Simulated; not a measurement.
# ZnSnBa3, PBE with spin-orbit coupling: a self-consistent calculation at fixed positions

Program: an electronic-structure code (development build), plane waves with its own PAW datasets. The cell is a known structure type with other elements put in, at an estimated volume. It was generated, and needn't be a real material.

## Input

Lengths are in Å, energies in eV and positions fractional. Keys for the starting density, mixing and convergence are left out.

```yaml
crystal:
  lattice:
    - [5.51846, 0.0, 0.0]
    - [0.0, 5.51846, 0.0]
    - [0.0, 0.0, 5.51846]
  atoms:
    - { symbol: Zn, position: [0.5, 0.5, 0.5] }
    - { symbol: Sn, position: [0.0, 0.0, 0.0] }
    - { symbol: Ba, position: [0.0, 0.5, 0.5] }
    - { symbol: Ba, position: [0.5, 0.0, 0.5] }
    - { symbol: Ba, position: [0.5, 0.5, 0.0] }
kpoints:
  mp_grid: { grid: [3, 3, 3], shift: [0.0, 0.0, 0.0] }
magnetization:
  noncollinear: true
  spin_orbit: true
scf:
  occupations: { method: fermi_dirac }
hamiltonian:
  pseudopotentials: { kind: paw_fr }
  xc: pbe
basis:
  ecutwfc: 420
```

## Result

- Free energy: -27206.9153 eV per cell, -5441.3831 eV per atom (its zero depends on the PAW datasets)
- Energy extrapolated to zero smearing: -27206.7987 eV per cell
- Valence electrons: 56
- k-points at the start of the run: 4
- Spin: spinor wavefunctions, with every site's spin moment under 0.01 μB

Electrons near each atom are the smooth valence density's integral over a sphere (radii in Å: Zn 1.40, Sn 1.40, Ba 1.40). The spheres may overlap, only waves up to 11 Å⁻¹ are summed, and the values aren't ionic charges.

| Atom | Electrons |
|---|---|
| Zn 1 | 11.73 |
| Sn 2 | 12.15 |
| Ba 3 | 7.49 |
| Ba 4 | 7.49 |
| Ba 5 | 7.49 |

Long-wave Fourier components of the smooth valence density, as its integral over the cell times exp(-iG·r), in electrons:

| h k l | d, Å | Re | Im |
|---|---|---|---|
| 0 0 1 | 5.519 | -5.84 | 0.00 |
| 0 1 0 | 5.519 | -5.84 | 0.00 |
| 1 0 0 | 5.519 | -5.84 | 0.00 |
| 0 1 1 | 3.902 | 14.6 | 0.00 |
| 0 1 -1 | 3.902 | 14.6 | 0.00 |
| 1 0 1 | 3.902 | 14.6 | 0.00 |
| 1 0 -1 | 3.902 | 14.6 | 0.00 |
| 1 1 0 | 3.902 | 14.6 | 0.00 |
| 1 -1 0 | 3.902 | 14.6 | 0.00 |
| 1 1 1 | 3.186 | 11.1 | 0.00 |
| 1 1 -1 | 3.186 | 11.1 | 0.00 |
| 1 -1 1 | 3.186 | 11.1 | 0.00 |
| 1 -1 -1 | 3.186 | 11.1 | 0.00 |
| 0 0 2 | 2.759 | 24.1 | 0.00 |

This state isn't known to be the ground state.
